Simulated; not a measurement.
# Tm2Cl4, r2SCAN +U: a self-consistent calculation at fixed positions

Program: an electronic-structure code (development build), plane waves with its own PAW datasets. The cell is a known structure type with other elements put in, at an estimated volume. It was generated, and needn't be a real material.

## Input

Lengths are in Å, energies in eV and positions fractional. Keys for the starting density, mixing and convergence are left out.

```yaml
crystal:
  lattice:
    - [3.26380911, 3.26380911, 0.0]
    - [-3.26380911, 3.26380911, 0.0]
    - [0.0, 0.0, 6.52761821]
  atoms:
    - { symbol: Tm, position: [0.0, 0.0, 0.0], spin: 1.0 }
    - { symbol: Tm, position: [0.5, 0.5, 0.5], spin: 1.0 }
    - { symbol: Cl, position: [0.5, 0.0, 0.25] }
    - { symbol: Cl, position: [0.0, 0.5, 0.75] }
    - { symbol: Cl, position: [0.5, 0.0, 0.75] }
    - { symbol: Cl, position: [0.0, 0.5, 0.25] }
kpoints:
  mp_grid: { grid: [4, 4, 3], shift: [0.0, 0.0, 0.0] }
magnetization:
  spin_polarized: true
scf:
  occupations: { method: fermi_dirac, width: 0.0432 }
hamiltonian:
  pseudopotentials: { kind: paw }
  xc: r2scan
  hubbard:
    projectors: all-electron-ortho-atomic
    sites: [{ species: Tm, l: f, u_eff: 5.25 }]
basis:
  ecutwfc: 500
```

## Result

- Free energy: -30194.4303 eV per cell, -5032.4050 eV per atom (its zero depends on the PAW datasets)
- Energy extrapolated to zero smearing: -30194.4303 eV per cell
- Valence electrons: 74
- k-points at the start of the run: 12
- Spin: collinear
- Total spin moment of the cell: about 2.0 μB

Electrons near each atom are the smooth valence density's integral over a sphere (radii in Å: Tm 1.40, Cl 1.28). The spheres may overlap, only waves up to 11 Å⁻¹ are summed, and the values aren't ionic charges. The spin moments are the program's own, from other spheres that don't overlap.

| Atom | Electrons | Spin moment, μB |
|---|---|---|
| Tm 1 | 20.81 | 1.01 |
| Tm 2 | 20.81 | 1.01 |
| Cl 3 | 6.33 | 0.00 |
| Cl 4 | 6.33 | 0.00 |
| Cl 5 | 6.33 | 0.00 |
| Cl 6 | 6.33 | 0.00 |

Long-wave Fourier components of the smooth valence density, as the integral over the cell of the density times exp(-iG·r), in electrons:

| h k l | d, Å | Re | Im |
|---|---|---|---|
| 1 0 1 | 3.769 | 35.5 | 0.00 |
| 1 0 -1 | 3.769 | 35.5 | 0.00 |
| 0 1 1 | 3.769 | 35.5 | 0.00 |
| 0 1 -1 | 3.769 | 35.5 | 0.00 |
| 1 -1 0 | 3.264 | 17.4 | 0.00 |
| 1 1 0 | 3.264 | 17.4 | 0.00 |
| 0 0 2 | 3.264 | 17.4 | 0.00 |
| 2 0 0 | 2.308 | 35.4 | 0.00 |
| 0 2 0 | 2.308 | 35.4 | 0.00 |
| 1 1 2 | 2.308 | 35.4 | 0.00 |
| 1 1 -2 | 2.308 | 35.4 | 0.00 |
| 1 -1 2 | 2.308 | 35.4 | 0.00 |
| 1 -1 -2 | 2.308 | 35.4 | 0.00 |
| 1 -2 1 | 1.968 | 23.2 | 0.00 |

This state isn't known to be the ground state. An open f shell has many self-consistent states, and a run often ends in a higher one.
